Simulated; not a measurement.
# Se4Si2, PBE: a self-consistent calculation at fixed positions

Program: an electronic-structure code (development build), plane waves with its own PAW datasets. The cell is a slab in vacuum. It was generated, and needn't be a real material.

## Input

Lengths are in Å, energies in eV and positions fractional. Keys for the starting density, mixing and convergence are left out.

```yaml
crystal:
  lattice:
    - [6.4862, 0.0, 0.0]
    - [2.99688, -5.30658, 0.0]
    - [0.0, 0.0, 19.89947519]
  atoms:
    - { symbol: Se, position: [0.120057, 0.061451, 0.42714694] }
    - { symbol: Se, position: [0.355681, 0.715866, 0.57285306] }
    - { symbol: Se, position: [0.155325, 0.489183, 0.45375469] }
    - { symbol: Se, position: [0.322597, 0.20262, 0.52219209] }
    - { symbol: Si, position: [0.651691, 0.170378, 0.43105687] }
    - { symbol: Si, position: [0.954128, 0.532241, 0.5575259] }
kpoints:
  mp_grid: { grid: [3, 4, 1], shift: [0.0, 0.5, 0.0] }
magnetization:
  spin_polarized: false
scf:
  occupations: { method: fermi_dirac }
  lower_state_search: "off"
hamiltonian:
  pseudopotentials: { kind: paw }
  xc: pbe
efield:
  axis: 3
  dipole_correction: true
basis:
  ecutwfc: 420
```

## Result

- Free energy: -23140.7702 eV per cell, -3856.7950 eV per atom (its zero depends on the PAW datasets)
- Energy extrapolated to zero smearing: -23140.6597 eV per cell
- Valence electrons: 72
- k-points at the start of the run: 6
- Spin: not polarised

Electrons near each atom are the smooth valence density's integral over a sphere (radii in Å: Se 1.40, Si 1.40). The spheres may overlap, only waves up to 11 Å⁻¹ are summed, and the values aren't ionic charges.

| Atom | Electrons |
|---|---|
| Se 1 | 14.76 |
| Se 2 | 14.65 |
| Se 3 | 15.36 |
| Se 4 | 15.40 |
| Si 5 | 2.64 |
| Si 6 | 2.94 |

Long-wave Fourier components of the smooth valence density, as its integral over the cell times exp(-iG·r), in electrons:

| h k l | d, Å | Re | Im |
|---|---|---|---|
| 0 0 1 | 19.899 | -66.4 | -2.56 |
| 0 0 2 | 9.950 | 51.1 | 4.49 |
| 0 0 3 | 6.633 | -30.5 | -5.41 |
| 1 0 0 | 5.648 | 4.28 | -42.2 |
| 1 0 1 | 5.433 | -4.06 | 29.4 |
| 1 0 -1 | 5.433 | -3.47 | 49.4 |
| 1 1 0 | 5.420 | -5.05 | -3.62 |
| 0 1 0 | 5.307 | -1.13 | -7.40 |
| 1 1 1 | 5.229 | 7.20 | 4.61 |
| 1 1 -1 | 5.229 | 5.50 | 0.11 |
| 0 1 1 | 5.127 | -6.27 | 4.00 |
| 0 1 -1 | 5.127 | 9.34 | 11.7 |
| 0 0 4 | 4.975 | 9.84 | 5.22 |
| 1 0 2 | 4.912 | 3.01 | -13.7 |

This state isn't known to be the ground state.
